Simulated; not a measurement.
# Ni5Yb, PBE: a self-consistent calculation at fixed positions

Program: an electronic-structure code (development build), plane waves with its own PAW datasets. The cell matches entry 1537958 of the Crystallography Open Database, at 1.035 times its volume per atom.

## Input

Lengths are in Å, energies in eV and positions fractional. Keys for the starting density, mixing and convergence are left out.

```yaml
crystal:
  lattice:
    - [4.90226056, 0.0, 0.0]
    - [-2.45113028, 4.24548711, 0.0]
    - [0.0, 0.0, 4.00717069]
  atoms:
    - { symbol: Ni, position: [0.5, 0.0, 0.5], spin: 2.0 }
    - { symbol: Ni, position: [0.5, 0.5, 0.5], spin: 2.0 }
    - { symbol: Ni, position: [0.0, 0.5, 0.5], spin: 2.0 }
    - { symbol: Yb, position: [0.0, 0.0, 0.0], spin: 1.0 }
    - { symbol: Ni, position: [0.3333, 0.6667, 0.0], spin: 2.0 }
    - { symbol: Ni, position: [0.6666, 0.3333, 0.0], spin: 2.0 }
kpoints:
  mp_grid: { grid: [4, 4, 5], shift: [0.0, 0.0, 0.0] }
magnetization:
  spin_polarized: true
scf:
  occupations: { method: fermi_dirac, width: 0.0492 }
hamiltonian:
  pseudopotentials: { kind: paw }
  xc: pbe
basis:
  ecutwfc: 420
```

## Result

- Free energy: -42994.8353 eV per cell, -7165.8059 eV per atom (its zero depends on the PAW datasets)
- Energy extrapolated to zero smearing: -42994.7834 eV per cell
- Valence electrons: 114
- k-points at the start of the run: 21
- Spin: collinear
- Total spin moment of the cell: about 2.8 μB

Electrons near each atom are the smooth valence density's integral over a sphere (radii in Å: Ni 1.38, Yb 1.40). The spheres may overlap, only waves up to 11 Å⁻¹ are summed, and the values aren't ionic charges. The spin moments are the program's own, from other spheres that don't overlap.

| Atom | Electrons | Spin moment, μB |
|---|---|---|
| Ni 1 | 17.85 | 0.56 |
| Ni 2 | 17.85 | 0.56 |
| Ni 3 | 17.85 | 0.56 |
| Yb 4 | 22.08 | 0.36 |
| Ni 5 | 17.85 | 0.48 |
| Ni 6 | 17.85 | 0.48 |

Long-wave Fourier components of the smooth valence density, as its integral over the cell times exp(-iG·r), in electrons:

| h k l | d, Å | Re | Im |
|---|---|---|---|
| 0 1 0 | 4.245 | -11.6 | 0.00 |
| 1 0 0 | 4.245 | -11.6 | 0.00 |
| 1 -1 0 | 4.245 | -11.6 | 0.00 |
| 0 0 1 | 4.007 | 3.76 | 0.00 |
| 0 1 1 | 2.914 | 16.1 | 0.00 |
| 0 1 -1 | 2.914 | 16.1 | 0.00 |
| 1 0 1 | 2.914 | 16.1 | 0.00 |
| 1 0 -1 | 2.914 | 16.1 | 0.00 |
| 1 -1 1 | 2.914 | 16.1 | 0.00 |
| 1 -1 -1 | 2.914 | 16.1 | 0.00 |
| 1 1 0 | 2.451 | 26.3 | 0.01 |
| 1 -2 0 | 2.451 | 26.3 | 0.01 |
| 2 -1 0 | 2.451 | 26.3 | 0.02 |
| 0 2 0 | 2.123 | 34.4 | 0.00 |

This state isn't known to be the ground state.
